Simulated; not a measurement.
# AuSn2, a composed functional: a self-consistent calculation at fixed positions

Program: an electronic-structure code (development build), plane waves with its own PAW datasets. The cell is a crystal's, with a point defect. It was generated, and needn't be a real material.

## Input

Lengths are in Å, energies in eV and positions fractional. Keys for the starting density, mixing and convergence are left out.

```yaml
crystal:
  lattice:
    - [2.107111, 3.67471, -0.032336]
    - [-2.165592, 3.708474, 0.024204]
    - [-0.072241, -0.005999, 5.426584]
  atoms:
    - { symbol: Au, position: [0.971306, 0.999474, 0.483466] }
    - { symbol: Sn, position: [0.313628, 0.3262, 0.256632] }
    - { symbol: Sn, position: [0.645299, 0.691295, 0.756704] }
kpoints:
  mp_grid: { grid: [5, 5, 4], shift: [0.5, 0.0, 0.0] }
magnetization:
  spin_polarized: false
scf:
  occupations: { method: cold, width: 0.0203 }
  lower_state_search: "off"
hamiltonian:
  pseudopotentials: { kind: paw }
  xc: { exchange: { rpbe: 0.18, rpw86: 0.82 }, correlation: pbe }
basis:
  ecutwfc: 420
```

## Result

- Free energy: -25349.7576 eV per cell, -8449.9192 eV per atom (its zero depends on the PAW datasets)
- Energy extrapolated to zero smearing: -25349.7575 eV per cell
- Valence electrons: 47
- k-points at the start of the run: 51
- Spin: not polarised

Electrons near each atom are the smooth valence density's integral over a sphere (radii in Å: Au 1.40, Sn 1.40). The spheres may overlap, only waves up to 11 Å⁻¹ are summed, and the values aren't ionic charges.

| Atom | Electrons |
|---|---|
| Au 1 | 17.95 |
| Sn 2 | 12.18 |
| Sn 3 | 12.11 |

Long-wave Fourier components of the smooth valence density, as its integral over the cell times exp(-iG·r), in electrons:

| h k l | d, Å | Re | Im |
|---|---|---|---|
| 0 0 1 | 5.425 | -16.1 | -1.69 |
| 0 1 0 | 3.723 | 5.89 | 0.48 |
| 1 1 0 | 3.691 | 2.48 | 1.68 |
| 1 0 0 | 3.672 | 3.97 | 1.22 |
| 0 1 1 | 3.101 | -27.1 | 0.18 |
| 1 0 -1 | 3.075 | 2.18 | 1.52 |
| 1 1 -1 | 3.055 | -25.2 | -2.52 |
| 1 1 1 | 3.048 | 2.03 | -2.93 |
| 0 1 -1 | 3.039 | 3.18 | 0.99 |
| 1 0 1 | 3.007 | -25.2 | -4.50 |
| 0 0 2 | 2.713 | -4.37 | 3.43 |
| 0 1 2 | 2.216 | 12.9 | 1.05 |
| 1 0 -2 | 2.207 | 14.1 | 1.06 |
| 1 1 -2 | 2.188 | 14.7 | 0.86 |

This state isn't known to be the ground state.
